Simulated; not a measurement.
# I2Se4Sb2Mn2, r2SCAN: a self-consistent calculation at fixed positions

Program: an electronic-structure code (development build), plane waves with its own PAW datasets. The cell is a crystal's, with a point defect. It was generated, and needn't be a real material.

## Input

Lengths are in Å, energies in eV and positions fractional. Keys for the starting density, mixing and convergence are left out.

```yaml
crystal:
  lattice:
    - [-0.043812, 4.057778, -0.020668]
    - [6.770764, -2.101182, 0.074604]
    - [0.129476, 0.049303, -10.104599]
  atoms:
    - { symbol: I, position: [0.356478, 0.729552, 0.920463] }
    - { symbol: I, position: [0.639071, 0.270675, 0.081924] }
    - { symbol: Se, position: [0.280508, 0.585056, 0.31576] }
    - { symbol: Sb, position: [0.711085, 0.410341, 0.688566] }
    - { symbol: Se, position: [0.122674, 0.174993, 0.733681] }
    - { symbol: Sb, position: [0.963259, 0.841203, 0.264709] }
    - { symbol: Se, position: [0.339944, 0.727908, 0.557361] }
    - { symbol: Se, position: [0.673551, 0.285553, 0.453664] }
    - { symbol: Mn, position: [0.99197, 0.982193, 0.490955], spin: 4.5 }
    - { symbol: Mn, position: [0.008275, 0.999284, 0.993916], spin: 4.5 }
kpoints:
  mp_grid: { grid: [5, 3, 2], shift: [0.0, 0.5, 0.0] }
magnetization:
  spin_polarized: true
scf:
  occupations: { method: gaussian, width: 0.2113 }
hamiltonian:
  pseudopotentials: { kind: paw }
  xc: r2scan
total_charge: 2
basis:
  ecutwfc: 500
```

## Result

- Free energy: -57794.0569 eV per cell, -5779.4057 eV per atom (its zero depends on the PAW datasets)
- Energy extrapolated to zero smearing: -57794.0160 eV per cell
- Valence electrons: 156
- k-points at the start of the run: 16
- Spin: collinear
- Total spin moment of the cell: about 8.0 μB

Electrons near each atom are the smooth valence density's integral over a sphere (radii in Å: I 1.40, Se 1.40, Sb 1.40, Mn 1.40). The spheres may overlap, only waves up to 11 Å⁻¹ are summed, and the values aren't ionic charges. The spin moments are the program's own, from other spheres that don't overlap.

| Atom | Electrons | Spin moment, μB |
|---|---|---|
| I 1 | 14.99 | -0.07 |
| I 2 | 14.98 | -0.07 |
| Se 3 | 14.74 | 0.08 |
| Sb 4 | 12.95 | 0.00 |
| Se 5 | 15.00 | -0.07 |
| Sb 6 | 12.99 | -0.12 |
| Se 7 | 14.77 | -0.10 |
| Se 8 | 14.88 | -0.16 |
| Mn 9 | 13.85 | 4.02 |
| Mn 10 | 13.70 | 4.34 |

Long-wave Fourier components of the smooth valence density, as its integral over the cell times exp(-iG·r), in electrons:

| h k l | d, Å | Re | Im |
|---|---|---|---|
| 0 0 1 | 10.105 | -15.2 | 0.79 |
| 0 1 0 | 6.748 | 8.18 | 0.14 |
| 0 1 1 | 5.621 | 22.0 | -0.23 |
| 0 1 -1 | 5.603 | -3.75 | -2.15 |
| 0 0 2 | 5.053 | 18.9 | 1.85 |
| 0 1 2 | 4.051 | 1.86 | 2.88 |
| 0 1 -2 | 4.038 | 39.3 | 2.54 |
| 1 -1 0 | 3.909 | -0.48 | -3.33 |
| 1 0 0 | 3.862 | 9.83 | -7.87 |
| 1 -1 1 | 3.656 | -0.62 | 3.51 |
| 1 -1 -1 | 3.635 | 9.22 | -4.60 |
| 1 0 1 | 3.620 | 4.85 | -2.46 |
| 1 0 -1 | 3.595 | -7.81 | 1.46 |
| 0 2 0 | 3.374 | -22.7 | 2.38 |

This state isn't known to be the ground state.
